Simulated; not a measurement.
# Ir2B2Y, PBE: a self-consistent calculation at fixed positions

Program: an electronic-structure code (development build), plane waves with its own PAW datasets. The cell is a known structure type with other elements put in, at an estimated volume. It was generated, and needn't be a real material.

## Input

Lengths are in Å, energies in eV and positions fractional. Keys for the starting density, mixing and convergence are left out.

```yaml
crystal:
  lattice:
    - [0.0, 3.73977006, 0.0]
    - [3.73977006, 0.0, 0.0]
    - [1.86988554, 1.86988554, -4.89644435]
  atoms:
    - { symbol: Ir, position: [0.75, 0.25, 0.5] }
    - { symbol: Ir, position: [0.25, 0.75, 0.5] }
    - { symbol: B, position: [0.378, 0.378, 0.244] }
    - { symbol: B, position: [0.622, 0.622, 0.756] }
    - { symbol: "Y", position: [0.0, 0.0, 0.0] }
kpoints:
  mp_grid: { grid: [5, 5, 4], shift: [0.0, 0.0, 0.0] }
magnetization:
  spin_polarized: false
scf:
  occupations: { method: fermi_dirac }
  lower_state_search: "off"
hamiltonian:
  pseudopotentials: { kind: paw }
  xc: pbe
basis:
  ecutwfc: 420
```

## Result

- Free energy: -28034.1698 eV per cell, -5606.8340 eV per atom (its zero depends on the PAW datasets)
- Energy extrapolated to zero smearing: -28034.1348 eV per cell
- Valence electrons: 51
- k-points at the start of the run: 33
- Spin: not polarised

Electrons near each atom are the smooth valence density's integral over a sphere (radii in Å: Ir 1.40, B 1.15, Y 1.40). The spheres may overlap, only waves up to 11 Å⁻¹ are summed, and the values aren't ionic charges.

| Atom | Electrons |
|---|---|
| Ir 1 | 16.39 |
| Ir 2 | 16.39 |
| B 3 | 2.87 |
| B 4 | 2.87 |
| Y 5 | 8.94 |

Long-wave Fourier components of the smooth valence density, as its integral over the cell times exp(-iG·r), in electrons:

| h k l | d, Å | Re | Im |
|---|---|---|---|
| 0 0 1 | 4.896 | -19.4 | 0.00 |
| 0 1 0 | 3.494 | 3.77 | 0.00 |
| 0 1 1 | 3.494 | 3.77 | 0.00 |
| 1 0 0 | 3.494 | 3.77 | 0.00 |
| 1 0 1 | 3.494 | 3.77 | 0.00 |
| 1 -1 0 | 2.644 | -10.7 | 0.00 |
| 1 1 1 | 2.644 | -10.7 | 0.00 |
| 0 1 2 | 2.459 | 5.23 | 0.00 |
| 0 1 -1 | 2.459 | 5.23 | 0.00 |
| 1 0 2 | 2.459 | 5.23 | 0.00 |
| 1 0 -1 | 2.459 | 5.23 | 0.00 |
| 0 0 2 | 2.448 | 17.7 | 0.00 |
| 1 1 0 | 2.327 | 18.3 | 0.00 |
| 1 1 2 | 2.327 | 18.3 | 0.00 |

This state isn't known to be the ground state.
